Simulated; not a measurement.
# VF6K2, a composed functional: a self-consistent calculation at fixed positions

Program: an electronic-structure code (development build), plane waves with its own PAW datasets. The cell is a known structure type with other elements put in, at an estimated volume. It was generated, and needn't be a real material.

## Input

Lengths are in Å, energies in eV and positions fractional. Keys for the starting density, mixing and convergence are left out.

```yaml
crystal:
  lattice:
    - [2.887278, 5.00091, 0.0]
    - [-2.887278, 5.00091, 0.0]
    - [0.0, 0.0, 4.49968]
  atoms:
    - { symbol: V, position: [0.0, 0.0, 0.0] }
    - { symbol: F, position: [0.3254, 0.8373, 0.2299] }
    - { symbol: F, position: [0.8373, 0.3254, 0.2299] }
    - { symbol: F, position: [0.8373, 0.8373, 0.2299] }
    - { symbol: F, position: [0.1627, 0.1627, 0.7701] }
    - { symbol: F, position: [0.1627, 0.6746, 0.7701] }
    - { symbol: F, position: [0.6746, 0.1627, 0.7701] }
    - { symbol: K, position: [0.3333, 0.3334, 0.2955] }
    - { symbol: K, position: [0.6667, 0.6666, 0.7045] }
kpoints:
  mp_grid: { grid: [4, 4, 4], shift: [0.0, 0.0, 0.0] }
magnetization:
  spin_polarized: false
scf:
  occupations: { method: fermi_dirac, width: 0.0188 }
  lower_state_search: "off"
hamiltonian:
  pseudopotentials: { kind: paw }
  xc: { exchange: r2scan, correlation: pbe }
basis:
  ecutwfc: 500
```

## Result

- Free energy: -10870.9780 eV per cell, -1207.8864 eV per atom (its zero depends on the PAW datasets)
- Energy extrapolated to zero smearing: -10870.9619 eV per cell
- Valence electrons: 73
- k-points at the start of the run: 24
- Spin: not polarised

Electrons near each atom are the smooth valence density's integral over a sphere (radii in Å: V 1.40, F 0.96, K 1.40). The spheres may overlap, only waves up to 11 Å⁻¹ are summed, and the values aren't ionic charges.

| Atom | Electrons |
|---|---|
| V 1 | 12.88 |
| F 2 | 6.73 |
| F 3 | 6.73 |
| F 4 | 6.73 |
| F 5 | 6.73 |
| F 6 | 6.73 |
| F 7 | 6.73 |
| K 8 | 7.83 |
| K 9 | 7.83 |

Long-wave Fourier components of the smooth valence density, as its integral over the cell times exp(-iG·r), in electrons:

| h k l | d, Å | Re | Im |
|---|---|---|---|
| 0 1 0 | 5.001 | 11.1 | 0.00 |
| 1 1 0 | 5.001 | 11.1 | 0.00 |
| 1 0 0 | 5.001 | 11.1 | 0.00 |
| 0 0 1 | 4.500 | 11.1 | 0.00 |
| 0 1 1 | 3.345 | 11.2 | 0.00 |
| 0 1 -1 | 3.345 | 10.8 | 0.00 |
| 1 1 1 | 3.345 | 10.8 | 0.00 |
| 1 1 -1 | 3.345 | 11.2 | 0.00 |
| 1 0 1 | 3.345 | 11.2 | 0.00 |
| 1 0 -1 | 3.345 | 10.8 | 0.00 |
| 1 2 0 | 2.887 | 6.80 | 0.00 |
| 1 -1 0 | 2.887 | 6.80 | 0.00 |
| 2 1 0 | 2.887 | 6.80 | 0.00 |
| 0 2 0 | 2.501 | -11.9 | 0.00 |

This state isn't known to be the ground state.
